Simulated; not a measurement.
# O2, r2SCAN: a self-consistent calculation at fixed positions

Program: an electronic-structure code (development build), plane waves with its own PAW datasets. The system is an isolated atom, molecule or cluster in a periodic box.

## Input

Lengths are in Å, energies in eV and positions fractional. Keys for the starting density, mixing and convergence are left out.

```yaml
crystal:
  lattice:
    - [9.825876, 0.0, 0.0]
    - [0.0, 13.035304, 0.0]
    - [0.0, 0.0, 10.483259]
  atoms:
    - { symbol: O, position: [0.085605, 0.566247, 0.102632] }
    - { symbol: O, position: [0.99157, 0.451075, 0.089321] }
kpoints:
  mp_grid: { grid: [1, 1, 1], shift: [0.0, 0.0, 0.0] }
magnetization:
  spin_polarized: false
scf:
  occupations: { method: fermi_dirac }
  lower_state_search: "off"
hamiltonian:
  pseudopotentials: { kind: paw }
  xc: r2scan
basis:
  ecutwfc: 500
```

## Result

- Free energy: -1126.4704 eV per cell, -563.2352 eV per atom (its zero depends on the PAW datasets)
- Energy extrapolated to zero smearing: -1126.3318 eV per cell
- Valence electrons: 12
- k-points at the start of the run: 1
- Spin: not polarised

Electrons near each atom are the smooth valence density's integral over a sphere (radii in Å: O 0.95). The spheres may overlap, only waves up to 11 Å⁻¹ are summed, and the values aren't ionic charges.

| Atom | Electrons |
|---|---|
| O 1 | 5.08 |
| O 2 | 5.08 |

Long-wave Fourier components of the smooth valence density, as its integral over the cell times exp(-iG·r), in electrons:

| h k l | d, Å | Re | Im |
|---|---|---|---|
| 0 1 0 | 13.035 | -11.0 | 0.60 |
| 0 0 1 | 10.483 | 9.56 | -6.58 |
| 1 0 0 | 9.826 | 10.8 | -2.66 |
| 0 1 1 | 8.169 | -8.30 | 6.41 |
| 0 1 -1 | 8.169 | -9.22 | -5.64 |
| 1 1 0 | 7.846 | -8.62 | 2.64 |
| 1 -1 0 | 7.846 | -11.1 | 2.11 |
| 1 0 1 | 7.169 | 7.02 | -7.92 |
| 1 0 -1 | 7.169 | 10.1 | 3.83 |
| 0 2 0 | 6.518 | 8.28 | -0.91 |
| 1 1 1 | 6.282 | -5.25 | 6.62 |
| 1 1 -1 | 6.282 | -8.58 | -2.71 |
| 1 -1 1 | 6.282 | -7.71 | 7.80 |
| 1 -1 -1 | 6.282 | -9.98 | -4.40 |

This state isn't known to be the ground state.
